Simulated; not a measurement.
# SrPt2Zn2, r2SCAN: a self-consistent calculation at fixed positions

Program: an electronic-structure code (development build), plane waves with its own PAW datasets. The cell is a known structure type with other elements put in, then strained and with its atoms displaced. It was generated, and needn't be a real material.

## Input

Lengths are in Å, energies in eV and positions fractional. Keys for the starting density, mixing and convergence are left out.

```yaml
crystal:
  lattice:
    - [0.013845, 4.281057, -0.068189]
    - [4.219841, 0.013845, 0.020709]
    - [2.090434, 2.234408, -5.445799]
  atoms:
    - { symbol: Sr, position: [0.992239, 0.992009, 0.986689] }
    - { symbol: Pt, position: [0.359686, 0.412387, 0.205461] }
    - { symbol: Pt, position: [0.58653, 0.664168, 0.778621] }
    - { symbol: Zn, position: [0.819468, 0.253081, 0.502842] }
    - { symbol: Zn, position: [0.242052, 0.75685, 0.51068] }
kpoints:
  mp_grid: { grid: [5, 5, 4], shift: [0.0, 0.0, 0.0] }
magnetization:
  spin_polarized: false
scf:
  occupations: { method: cold, width: 0.2121 }
  lower_state_search: "off"
hamiltonian:
  pseudopotentials: { kind: paw }
  xc: r2scan
basis:
  ecutwfc: 500
```

## Result

- Free energy: -35282.5766 eV per cell, -7056.5153 eV per atom (its zero depends on the PAW datasets)
- Energy extrapolated to zero smearing: -35282.5770 eV per cell
- Valence electrons: 70
- k-points at the start of the run: 51
- Spin: not polarised

Electrons near each atom are the smooth valence density's integral over a sphere (radii in Å: Sr 1.40, Pt 1.40, Zn 1.40). The spheres may overlap, only waves up to 11 Å⁻¹ are summed, and the values aren't ionic charges.

| Atom | Electrons |
|---|---|
| Sr 1 | 8.08 |
| Pt 2 | 17.32 |
| Pt 3 | 17.32 |
| Zn 4 | 11.57 |
| Zn 5 | 11.35 |

Long-wave Fourier components of the smooth valence density, as its integral over the cell times exp(-iG·r), in electrons:

| h k l | d, Å | Re | Im |
|---|---|---|---|
| 0 0 1 | 5.420 | -6.67 | 1.88 |
| 1 0 1 | 4.025 | -19.3 | -2.98 |
| 0 1 0 | 3.946 | -11.9 | 4.80 |
| 1 0 0 | 3.938 | -9.32 | -4.03 |
| 0 1 1 | 3.919 | -17.0 | 5.19 |
| 1 1 1 | 3.015 | 10.1 | 4.75 |
| 1 -1 0 | 2.994 | 8.30 | 11.3 |
| 1 0 2 | 2.805 | 14.8 | 2.19 |
| 0 1 -1 | 2.758 | 14.6 | -3.25 |
| 0 1 2 | 2.731 | 11.2 | -0.12 |
| 1 0 -1 | 2.718 | 9.05 | 1.62 |
| 0 0 2 | 2.710 | 2.28 | -2.44 |
| 1 -1 1 | 2.654 | 21.5 | -1.53 |
| 1 1 2 | 2.652 | 25.8 | -3.48 |

This state isn't known to be the ground state.
